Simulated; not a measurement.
# Lu2Si2Cu2Sb2Fe2Na2, PBE: a self-consistent calculation at fixed positions

Program: an electronic-structure code (development build), plane waves with its own PAW datasets. The cell is a stack of two films. It was generated, and needn't be a real material.

## Input

Lengths are in Å, energies in eV and positions fractional. Keys for the starting density, mixing and convergence are left out.

```yaml
crystal:
  lattice:
    - [3.989065, 0.061266, -0.063456]
    - [-1.941475, 3.502794, 0.005199]
    - [-0.275841, -0.133159, 17.324271]
  atoms:
    - { symbol: Lu, position: [0.7423, 0.342501, 0.053755] }
    - { symbol: Lu, position: [0.705074, 0.303153, 0.250478] }
    - { symbol: Si, position: [0.069325, 0.999357, 0.353683] }
    - { symbol: Si, position: [0.365074, 0.670355, 0.153144] }
    - { symbol: Cu, position: [0.043372, 0.020887, 0.151831] }
    - { symbol: Cu, position: [0.374088, 0.671533, 0.351077] }
    - { symbol: Sb, position: [0.782348, 0.475499, 0.49166] }
    - { symbol: Sb, position: [0.069091, 0.103992, 0.764526] }
    - { symbol: Fe, position: [0.778028, 0.461635, 0.768] }
    - { symbol: Fe, position: [0.100729, 0.12441, 0.492259] }
    - { symbol: Na, position: [0.442986, 0.803683, 0.903355] }
    - { symbol: Na, position: [0.424257, 0.791443, 0.635931] }
kpoints:
  mp_grid: { grid: [5, 5, 1], shift: [0.5, 0.5, 0.5] }
magnetization:
  spin_polarized: false
scf:
  occupations: { method: fermi_dirac }
  lower_state_search: "off"
hamiltonian:
  pseudopotentials: { kind: paw }
  xc: pbe
basis:
  ecutwfc: 420
```

## Result

- Free energy: -68887.9869 eV per cell, -5740.6656 eV per atom (its zero depends on the PAW datasets)
- Energy extrapolated to zero smearing: -68887.7896 eV per cell
- Valence electrons: 176
- k-points at the start of the run: 13
- Spin: not polarised

Electrons near each atom are the smooth valence density's integral over a sphere (radii in Å: Lu 1.40, Si 1.40, Cu 1.40, Sb 1.40, Fe 1.40, Na 1.40). The spheres may overlap, only waves up to 11 Å⁻¹ are summed, and the values aren't ionic charges.

| Atom | Electrons |
|---|---|
| Lu 1 | 22.83 |
| Lu 2 | 22.99 |
| Si 3 | 3.62 |
| Si 4 | 3.71 |
| Cu 5 | 19.03 |
| Cu 6 | 18.81 |
| Sb 7 | 13.46 |
| Sb 8 | 13.55 |
| Fe 9 | 16.06 |
| Fe 10 | 16.16 |
| Na 11 | 8.29 |
| Na 12 | 8.28 |

Long-wave Fourier components of the smooth valence density, as its integral over the cell times exp(-iG·r), in electrons:

| h k l | d, Å | Re | Im |
|---|---|---|---|
| 0 0 1 | 17.316 | -3.17 | -29.0 |
| 0 0 2 | 8.658 | -16.6 | -5.89 |
| 0 0 3 | 5.772 | -19.1 | -26.9 |
| 0 0 4 | 4.329 | 28.7 | -16.9 |
| 0 1 0 | 3.532 | -8.45 | -26.1 |
| 1 0 0 | 3.517 | 8.88 | 24.1 |
| 0 1 -1 | 3.470 | 16.0 | -13.4 |
| 1 0 -1 | 3.470 | -5.60 | 16.0 |
| 0 0 5 | 3.463 | -15.6 | 5.13 |
| 0 1 1 | 3.451 | -9.40 | -11.7 |
| 1 -1 0 | 3.428 | -14.2 | -14.0 |
| 1 0 1 | 3.423 | 6.83 | 23.6 |
| 1 -1 -1 | 3.376 | -10.7 | -20.1 |
| 1 -1 1 | 3.350 | -14.1 | -3.17 |

This state isn't known to be the ground state.
